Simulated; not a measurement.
# Sr3As3Na3, revPBE: a self-consistent calculation at fixed positions

Program: an electronic-structure code (development build), plane waves with its own PAW datasets. The cell is strained, with displaced atoms. It was generated, and needn't be a real material.

## Input

Lengths are in Å, energies in eV and positions fractional. Keys for the starting density, mixing and convergence are left out.

```yaml
crystal:
  lattice:
    - [3.867048, 6.716817, -0.062404]
    - [-3.896513, 6.733829, -0.14232]
    - [0.046803, -0.069221, 4.672554]
  atoms:
    - { symbol: Sr, position: [0.578067, 0.418014, 0.505541] }
    - { symbol: Sr, position: [0.415804, 0.991431, 0.490759] }
    - { symbol: Sr, position: [0.002568, 0.569007, 0.50606] }
    - { symbol: As, position: [0.007096, 0.987767, 0.499832] }
    - { symbol: As, position: [0.329873, 0.35631, 0.017117] }
    - { symbol: As, position: [0.673745, 0.657967, 0.992345] }
    - { symbol: Na, position: [0.242921, 0.757418, 0.986181] }
    - { symbol: Na, position: [0.758114, 0.015666, 0.001417] }
    - { symbol: Na, position: [0.001174, 0.239433, 0.001092] }
kpoints:
  mp_grid: { grid: [3, 3, 4], shift: [0.0, 0.0, 0.0] }
magnetization:
  spin_polarized: false
scf:
  occupations: { method: gaussian, width: 0.0389 }
  lower_state_search: "off"
hamiltonian:
  pseudopotentials: { kind: paw }
  xc: revpbe
basis:
  ecutwfc: 420
```

## Result

- Free energy: -29700.6685 eV per cell, -3300.0743 eV per atom (its zero depends on the PAW datasets)
- Energy extrapolated to zero smearing: -29700.6685 eV per cell
- Valence electrons: 102
- k-points at the start of the run: 19
- Spin: not polarised

Electrons near each atom are the smooth valence density's integral over a sphere (radii in Å: Sr 1.40, As 1.40, Na 1.40). The spheres may overlap, only waves up to 11 Å⁻¹ are summed, and the values aren't ionic charges.

| Atom | Electrons |
|---|---|
| Sr 1 | 8.03 |
| Sr 2 | 8.00 |
| Sr 3 | 8.03 |
| As 4 | 14.04 |
| As 5 | 14.06 |
| As 6 | 14.05 |
| Na 7 | 8.38 |
| Na 8 | 8.33 |
| Na 9 | 8.35 |

Long-wave Fourier components of the smooth valence density, as the integral over the cell of the density times exp(-iG·r), in electrons:

| h k l | d, Å | Re | Im |
|---|---|---|---|
| 0 1 0 | 6.734 | 0.39 | 0.85 |
| 1 1 0 | 6.723 | 5.60 | 0.31 |
| 1 0 0 | 6.711 | 3.73 | -0.94 |
| 0 0 1 | 4.670 | 15.3 | -0.12 |
| 0 1 -1 | 3.897 | -10.6 | -0.56 |
| 1 1 -1 | 3.891 | -10.4 | -0.50 |
| 1 2 0 | 3.888 | 23.8 | 1.11 |
| 1 -1 0 | 3.881 | 20.5 | 3.02 |
| 2 1 0 | 3.875 | 20.9 | -4.14 |
| 1 0 1 | 3.838 | -11.6 | 1.61 |
| 1 0 -1 | 3.829 | -9.19 | 0.30 |
| 1 1 1 | 3.783 | -7.48 | 1.71 |
| 0 1 1 | 3.780 | -14.6 | -1.15 |
| 0 2 0 | 3.367 | 8.16 | 1.72 |

This state isn't known to be the ground state.
